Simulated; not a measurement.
# K4Ni3, r2SCAN: a self-consistent calculation at fixed positions

Program: an electronic-structure code (development build), plane waves with its own PAW datasets. The cell is a known structure type with other elements put in, at an estimated volume. It was generated, and needn't be a real material.

## Input

Lengths are in Å, energies in eV and positions fractional. Keys for the starting density, mixing and convergence are left out.

```yaml
crystal:
  lattice:
    - [4.04661265, 0.0, 0.0]
    - [-2.02330683, 3.50447005, 0.0]
    - [0.0, -2.33631067, 11.97005]
  atoms:
    - { symbol: K, position: [0.443, 0.886, 0.329] }
    - { symbol: K, position: [0.557, 0.114, 0.671] }
    - { symbol: Ni, position: [0.0, 0.0, 0.0] }
    - { symbol: Ni, position: [0.146, 0.292, 0.438] }
    - { symbol: Ni, position: [0.854, 0.708, 0.562] }
    - { symbol: K, position: [0.295, 0.59, 0.885] }
    - { symbol: K, position: [0.705, 0.41, 0.115] }
kpoints:
  mp_grid: { grid: [5, 5, 2], shift: [0.0, 0.5, 0.0] }
magnetization:
  spin_polarized: false
scf:
  occupations: { method: fermi_dirac }
  lower_state_search: "off"
hamiltonian:
  pseudopotentials: { kind: paw }
  xc: r2scan
basis:
  ecutwfc: 500
```

## Result

- Free energy: -23697.1073 eV per cell, -3385.3010 eV per atom (its zero depends on the PAW datasets)
- Energy extrapolated to zero smearing: -23696.9934 eV per cell
- Valence electrons: 90
- k-points at the start of the run: 18
- Spin: not polarised

Electrons near each atom are the smooth valence density's integral over a sphere (radii in Å: K 1.40, Ni 1.38). The spheres may overlap, only waves up to 11 Å⁻¹ are summed, and the values aren't ionic charges.

| Atom | Electrons |
|---|---|
| K 1 | 8.01 |
| K 2 | 8.01 |
| Ni 3 | 17.53 |
| Ni 4 | 17.28 |
| Ni 5 | 17.28 |
| K 6 | 8.02 |
| K 7 | 8.02 |

Long-wave Fourier components of the smooth valence density, as its integral over the cell times exp(-iG·r), in electrons:

| h k l | d, Å | Re | Im |
|---|---|---|---|
| 0 0 1 | 11.970 | -10.3 | 0.00 |
| 0 0 2 | 5.985 | 34.5 | 0.00 |
| 0 0 3 | 3.990 | 8.91 | 0.00 |
| 1 0 0 | 3.488 | 18.8 | 0.00 |
| 1 -1 0 | 3.488 | 18.8 | 0.00 |
| 0 1 -1 | 3.488 | 18.8 | 0.00 |
| 1 0 -1 | 3.440 | 6.03 | 0.00 |
| 0 1 0 | 3.440 | 6.04 | 0.00 |
| 1 -1 1 | 3.440 | 6.03 | 0.00 |
| 1 0 1 | 3.265 | -4.18 | 0.00 |
| 1 -1 -1 | 3.265 | -4.18 | 0.00 |
| 0 1 -2 | 3.265 | -4.18 | 0.00 |
| 0 1 1 | 3.150 | 2.44 | 0.00 |
| 1 0 -2 | 3.150 | 2.44 | 0.00 |

This state isn't known to be the ground state.
